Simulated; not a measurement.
# Ga2Cl6, r2SCAN: a self-consistent calculation at fixed positions

Program: an electronic-structure code (development build), plane waves with its own PAW datasets. The cell is a known structure type with other elements put in, then strained and with its atoms displaced. It was generated, and needn't be a real material.

## Input

Lengths are in Å, energies in eV and positions fractional. Keys for the starting density, mixing and convergence are left out.

```yaml
crystal:
  lattice:
    - [3.186035, 5.120245, 0.025922]
    - [-3.187013, 5.120809, -0.038493]
    - [-3.124758, 1.700143, 5.797363]
  atoms:
    - { symbol: Ga, position: [0.36387, 0.38747, 0.959063] }
    - { symbol: Ga, position: [0.686262, 0.617015, 0.006927] }
    - { symbol: Cl, position: [0.056915, 0.254644, 0.194474] }
    - { symbol: Cl, position: [0.754885, 0.830261, 0.252612] }
    - { symbol: Cl, position: [0.423498, 0.504298, 0.234487] }
    - { symbol: Cl, position: [0.89022, 0.827242, 0.722816] }
    - { symbol: Cl, position: [0.260439, 0.072362, 0.817894] }
    - { symbol: Cl, position: [0.633044, 0.441045, 0.799785] }
kpoints:
  mp_grid: { grid: [4, 4, 3], shift: [0.5, 0.0, 0.0] }
magnetization:
  spin_polarized: false
scf:
  occupations: { method: fermi_dirac, width: 0.0887 }
  lower_state_search: "off"
hamiltonian:
  pseudopotentials: { kind: paw }
  xc: r2scan
basis:
  ecutwfc: 500
```

## Result

- Free energy: -14089.2640 eV per cell, -1761.1580 eV per atom (its zero depends on the PAW datasets)
- Energy extrapolated to zero smearing: -14089.2640 eV per cell
- Valence electrons: 68
- k-points at the start of the run: 24
- Spin: not polarised

Electrons near each atom are the smooth valence density's integral over a sphere (radii in Å: Ga 1.40, Cl 1.28). The spheres may overlap, only waves up to 11 Å⁻¹ are summed, and the values aren't ionic charges.

| Atom | Electrons |
|---|---|
| Ga 1 | 12.00 |
| Ga 2 | 12.31 |
| Cl 3 | 6.32 |
| Cl 4 | 6.16 |
| Cl 5 | 6.24 |
| Cl 6 | 6.18 |
| Cl 7 | 6.18 |
| Cl 8 | 6.41 |

Long-wave Fourier components of the smooth valence density, as the integral over the cell of the density times exp(-iG·r), in electrons:

| h k l | d, Å | Re | Im |
|---|---|---|---|
| 0 0 1 | 5.831 | 28.0 | 1.73 |
| 1 0 0 | 5.192 | -10.7 | 5.04 |
| 0 1 1 | 5.142 | -15.5 | -0.45 |
| 1 1 0 | 4.918 | -4.45 | -1.08 |
| 0 1 0 | 4.641 | -16.3 | 0.29 |
| 1 0 -1 | 4.568 | -13.0 | 0.96 |
| 1 1 1 | 4.414 | -4.32 | -1.82 |
| 1 0 1 | 3.428 | -8.79 | -1.39 |
| 0 1 2 | 3.370 | -8.07 | -2.73 |
| 1 1 -1 | 3.329 | -1.08 | -5.73 |
| 1 -1 -1 | 3.186 | 3.85 | -3.76 |
| 1 2 1 | 3.009 | 10.9 | -1.79 |
| 2 1 0 | 3.009 | 2.62 | -6.15 |
| 0 1 -1 | 2.963 | -14.7 | -4.10 |

This state isn't known to be the ground state.
